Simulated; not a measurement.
# LiAlO2Sn2Lu2Pd4, revPBE: a self-consistent calculation at fixed positions

Program: an electronic-structure code (development build), plane waves with its own PAW datasets. The cell is a stack of two films. It was generated, and needn't be a real material.

## Input

Lengths are in Å, energies in eV and positions fractional. Keys for the starting density, mixing and convergence are left out.

```yaml
crystal:
  lattice:
    - [3.821461, 0.006909, 0.002628]
    - [1.916713, 3.325776, -0.003792]
    - [0.010428, -0.023396, 15.241333]
  atoms:
    - { symbol: Li, position: [0.808618, 0.192215, 0.102388] }
    - { symbol: Al, position: [0.467408, 0.856034, 0.015048] }
    - { symbol: O, position: [0.173992, 0.522871, 0.062145] }
    - { symbol: O, position: [0.492862, 0.859193, 0.161287] }
    - { symbol: Sn, position: [0.739461, 0.200801, 0.237933] }
    - { symbol: Sn, position: [0.035947, 0.581276, 0.642802] }
    - { symbol: Lu, position: [0.380587, 0.907751, 0.440894] }
    - { symbol: Lu, position: [0.694874, 0.23923, 0.845016] }
    - { symbol: Pd, position: [0.693608, 0.271922, 0.541456] }
    - { symbol: Pd, position: [0.032663, 0.569415, 0.94766] }
    - { symbol: Pd, position: [0.062312, 0.56042, 0.334416] }
    - { symbol: Pd, position: [0.35783, 0.900371, 0.741926] }
kpoints:
  mp_grid: { grid: [5, 5, 2], shift: [0.0, 0.0, 0.0] }
magnetization:
  spin_polarized: false
scf:
  occupations: { method: fermi_dirac }
  lower_state_search: "off"
hamiltonian:
  pseudopotentials: { kind: paw }
  xc: revpbe
basis:
  ecutwfc: 420
```

## Result

- Free energy: -71337.7258 eV per cell, -5944.8105 eV per atom (its zero depends on the PAW datasets)
- Energy extrapolated to zero smearing: -71337.6572 eV per cell
- Valence electrons: 168
- k-points at the start of the run: 26
- Spin: not polarised

Electrons near each atom are the smooth valence density's integral over a sphere (radii in Å: Li 1.40, Al 1.40, O 0.95, Sn 1.40, Lu 1.40, Pd 1.40). The spheres may overlap, only waves up to 11 Å⁻¹ are summed, and the values aren't ionic charges.

| Atom | Electrons |
|---|---|
| Li 1 | 3.42 |
| Al 2 | 2.57 |
| O 3 | 5.73 |
| O 4 | 5.54 |
| Sn 5 | 12.31 |
| Sn 6 | 12.38 |
| Lu 7 | 23.07 |
| Lu 8 | 23.12 |
| Pd 9 | 17.55 |
| Pd 10 | 18.19 |
| Pd 11 | 17.56 |
| Pd 12 | 17.53 |

Long-wave Fourier components of the smooth valence density, as its integral over the cell times exp(-iG·r), in electrons:

| h k l | d, Å | Re | Im |
|---|---|---|---|
| 0 0 1 | 15.241 | -13.0 | 11.8 |
| 0 0 2 | 7.621 | 0.73 | 25.7 |
| 0 0 3 | 5.080 | -10.3 | 1.17 |
| 0 0 4 | 3.810 | 0.53 | 3.23 |
| 0 1 0 | 3.322 | -3.78 | -4.25 |
| 1 1 0 | 3.318 | 3.74 | 5.24 |
| 1 0 0 | 3.308 | -2.26 | 3.50 |
| 0 1 -1 | 3.248 | -21.0 | -8.46 |
| 0 1 1 | 3.244 | -6.47 | -5.03 |
| 1 1 -1 | 3.242 | -1.87 | 8.23 |
| 1 1 1 | 3.242 | 1.12 | 29.8 |
| 1 0 1 | 3.234 | 7.46 | 4.36 |
| 1 0 -1 | 3.230 | 18.7 | 14.6 |
| 0 1 -2 | 3.049 | -10.9 | 2.62 |

This state isn't known to be the ground state.
